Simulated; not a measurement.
# Ba2PdO3, r2SCAN with spin-orbit coupling: a self-consistent calculation at fixed positions

Program: an electronic-structure code (development build), plane waves with its own PAW datasets. The cell is strained, with displaced atoms. It was generated, and needn't be a real material.

## Input

Lengths are in Å, energies in eV and positions fractional. Keys for the starting density, mixing and convergence are left out.

```yaml
crystal:
  lattice:
    - [0.010898, 0.006642, 3.843843]
    - [0.064151, -4.256131, -0.007064]
    - [6.454713, 2.01991, -1.899449]
  atoms:
    - { symbol: Ba, position: [0.35411, 0.395677, 0.719025] }
    - { symbol: Ba, position: [0.610657, 0.694482, 0.300639] }
    - { symbol: Pd, position: [0.988117, 0.98938, 0.994206], spin: 1, spin_axis: [0.91881, 0.28753, -0.27038] }
    - { symbol: O, position: [0.012179, 0.495123, 0.017268] }
    - { symbol: O, position: [0.14835, 0.153026, 0.281918] }
    - { symbol: O, position: [0.887138, 0.829951, 0.680977] }
kpoints:
  mp_grid: { grid: [5, 5, 3], shift: [0.0, 0.0, 0.5] }
magnetization:
  noncollinear: true
  spin_orbit: true
scf:
  occupations: { method: fermi_dirac }
hamiltonian:
  pseudopotentials: { kind: paw_fr }
  xc: r2scan
basis:
  ecutwfc: 500
```

## Result

- Free energy: -20590.9365 eV per cell, -3431.8227 eV per atom (its zero depends on the PAW datasets)
- Energy extrapolated to zero smearing: -20590.9257 eV per cell
- Valence electrons: 56
- k-points at the start of the run: 75
- Spin: spinor wavefunctions, with every site's spin moment under 0.01 μB

Electrons near each atom are the smooth valence density's integral over a sphere (radii in Å: Ba 1.40, Pd 1.40, O 0.95). The spheres may overlap, only waves up to 11 Å⁻¹ are summed, and the values aren't ionic charges.

| Atom | Electrons |
|---|---|
| Ba 1 | 7.41 |
| Ba 2 | 7.45 |
| Pd 3 | 17.64 |
| O 4 | 5.66 |
| O 5 | 5.70 |
| O 6 | 5.67 |

Long-wave Fourier components of the smooth valence density, as its integral over the cell times exp(-iG·r), in electrons:

| h k l | d, Å | Re | Im |
|---|---|---|---|
| 0 0 1 | 6.490 | 14.5 | -0.24 |
| 0 1 0 | 4.081 | 8.18 | 2.91 |
| 0 1 -1 | 4.006 | 8.93 | 0.68 |
| 1 0 0 | 3.691 | 18.6 | -0.85 |
| 1 0 -1 | 3.680 | 18.1 | -1.32 |
| 0 0 2 | 3.245 | 2.44 | -1.01 |
| 0 1 1 | 3.082 | 4.58 | -2.19 |
| 0 1 -2 | 2.987 | 4.97 | -0.67 |
| 1 0 1 | 2.882 | 12.8 | 0.69 |
| 1 0 -2 | 2.865 | 13.1 | 4.95 |
| 1 -1 0 | 2.857 | 21.0 | 1.51 |
| 1 1 -1 | 2.847 | 21.5 | -1.31 |
| 1 1 0 | 2.632 | 2.94 | 1.95 |
| 1 -1 -1 | 2.631 | 0.42 | -0.06 |

This state isn't known to be the ground state.
